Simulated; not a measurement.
# Na4C2O6, a composed functional: a self-consistent calculation at fixed positions

Program: an electronic-structure code (development build), plane waves with its own PAW datasets. The cell is strained, with displaced atoms. It was generated, and needn't be a real material.

## Input

Lengths are in Å, energies in eV and positions fractional. Keys for the starting density, mixing and convergence are left out.

```yaml
crystal:
  lattice:
    - [4.431761, 2.605639, -0.000507]
    - [4.431798, -2.605701, -5.4e-05]
    - [1.18349, 0.000504, -5.893582]
  atoms:
    - { symbol: Na, position: [0.993388, 0.009788, 0.006935] }
    - { symbol: Na, position: [0.010348, 0.981382, 0.507962] }
    - { symbol: Na, position: [0.664349, 0.671754, 0.247984] }
    - { symbol: Na, position: [0.328773, 0.32606, 0.738795] }
    - { symbol: C, position: [0.662404, 0.655775, 0.760821] }
    - { symbol: C, position: [0.334328, 0.338883, 0.247482] }
    - { symbol: O, position: [0.392023, 0.80274, 0.713721] }
    - { symbol: O, position: [0.184917, 0.605669, 0.279873] }
    - { symbol: O, position: [0.59246, 0.187457, 0.282734] }
    - { symbol: O, position: [0.801922, 0.399201, 0.714879] }
    - { symbol: O, position: [0.787655, 0.779893, 0.822416] }
    - { symbol: O, position: [0.209431, 0.208927, 0.183713] }
kpoints:
  mp_grid: { grid: [4, 4, 3], shift: [0.5, 0.5, 0.0] }
magnetization:
  spin_polarized: false
scf:
  occupations: { method: fermi_dirac }
  lower_state_search: "off"
hamiltonian:
  pseudopotentials: { kind: paw }
  xc: { exchange: r2scan, correlation: pbe }
basis:
  ecutwfc: 500
```

## Result

- Free energy: -9875.7487 eV per cell, -822.9791 eV per atom (its zero depends on the PAW datasets)
- Energy extrapolated to zero smearing: -9875.7487 eV per cell
- Valence electrons: 80
- k-points at the start of the run: 24
- Spin: not polarised

Electrons near each atom are the smooth valence density's integral over a sphere (radii in Å: Na 1.40, C 1.06, O 0.95). The spheres may overlap, only waves up to 11 Å⁻¹ are summed, and the values aren't ionic charges.

| Atom | Electrons |
|---|---|
| Na 1 | 8.44 |
| Na 2 | 8.45 |
| Na 3 | 8.23 |
| Na 4 | 8.22 |
| C 5 | 6.61 |
| C 6 | 6.69 |
| O 7 | 6.05 |
| O 8 | 6.11 |
| O 9 | 6.16 |
| O 10 | 6.15 |
| O 11 | 6.11 |
| O 12 | 6.07 |

Long-wave Fourier components of the smooth valence density, as its integral over the cell times exp(-iG·r), in electrons:

| h k l | d, Å | Re | Im |
|---|---|---|---|
| 0 0 1 | 5.894 | -0.13 | -0.14 |
| 0 1 0 | 4.469 | 2.77 | 0.66 |
| 1 0 0 | 4.469 | 2.72 | -0.66 |
| 1 1 0 | 4.345 | 0.82 | -0.22 |
| 1 1 1 | 3.881 | 2.36 | -0.28 |
| 1 0 1 | 3.749 | -1.75 | 1.62 |
| 0 1 1 | 3.748 | -1.67 | -1.12 |
| 0 1 -1 | 3.400 | 5.15 | 0.10 |
| 1 0 -1 | 3.399 | 5.72 | 1.41 |
| 1 1 -1 | 3.208 | -10.9 | -1.62 |
| 0 0 2 | 2.947 | -26.3 | -2.37 |
| 1 1 2 | 2.698 | 13.0 | -1.04 |
| 1 -1 0 | 2.606 | 22.2 | -1.07 |
| 1 0 2 | 2.583 | 16.3 | -0.28 |

This state isn't known to be the ground state.
